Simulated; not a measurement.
# Si4Hf2, HSE06: a self-consistent calculation at fixed positions

Program: an electronic-structure code (development build), plane waves with its own PAW datasets. The cell is strained, with displaced atoms. It was generated, and needn't be a real material.

## Input

Lengths are in Å, energies in eV and positions fractional. Keys for the starting density, mixing and convergence are left out.

```yaml
crystal:
  lattice:
    - [3.688774, -0.005164, 0.006776]
    - [1.854632, -7.263843, -0.020962]
    - [-0.006719, -0.01217, -3.631344]
  atoms:
    - { symbol: Si, position: [0.429399, 0.091348, 0.723451] }
    - { symbol: Si, position: [0.599422, 0.864688, 0.278437] }
    - { symbol: Hf, position: [0.145682, 0.80575, 0.754237] }
    - { symbol: Hf, position: [0.793898, 0.212404, 0.16115] }
    - { symbol: Si, position: [0.727655, 0.511597, 0.72614] }
    - { symbol: Si, position: [0.216986, 0.493202, 0.267409] }
kpoints:
  mp_grid: { grid: [3, 2, 3], shift: [0, 0, 0] }
magnetization:
  spin_polarized: false
scf:
  occupations: { method: methfessel_paxton, width: 0.0302 }
hamiltonian:
  pseudopotentials: { kind: paw }
  xc: hse06
basis:
  ecutwfc: 420
```

## Result

The hybrid ran on the mesh above. Its free energy and density were then corrected to a 5×3×5 mesh, by adding the change that a PBE run showed between the two meshes.

- Free energy: -33990.3064 eV per cell, -5665.0511 eV per atom (its zero depends on the PAW datasets)
- Valence electrons: 68
- k-points at the start of the run: 10
- Spin: not polarised

Electrons near each atom are the smooth valence density's integral over a sphere (radii in Å: Si 1.40, Hf 1.40). The spheres may overlap, only waves up to 11 Å⁻¹ are summed, and the values aren't ionic charges.

| Atom | Electrons |
|---|---|
| Si 1 | 3.85 |
| Si 2 | 3.78 |
| Hf 3 | 24.30 |
| Hf 4 | 24.19 |
| Si 5 | 3.52 |
| Si 6 | 3.49 |

Long-wave Fourier components of the smooth valence density, as its integral over the cell times exp(-iG·r), in electrons:

| h k l | d, Å | Re | Im |
|---|---|---|---|
| 0 1 0 | 7.261 | 12.2 | -0.03 |
| 0 0 1 | 3.631 | 9.84 | 3.00 |
| 0 2 0 | 3.631 | -28.4 | 3.77 |
| 1 1 0 | 3.578 | 34.2 | 4.87 |
| 1 0 0 | 3.573 | 14.2 | 3.50 |
| 0 1 1 | 3.256 | -28.3 | -6.17 |
| 0 1 -1 | 3.239 | 33.1 | -12.0 |
| 1 2 0 | 2.938 | 3.25 | 0.20 |
| 1 -1 0 | 2.930 | -24.8 | -5.98 |
| 0 2 1 | 2.576 | -22.4 | -3.33 |
| 0 2 -1 | 2.559 | 6.74 | -3.68 |
| 1 0 -1 | 2.554 | -21.6 | 1.92 |
| 1 1 -1 | 2.551 | 12.9 | -1.96 |
| 1 1 1 | 2.546 | 4.59 | 1.67 |

This state isn't known to be the ground state.
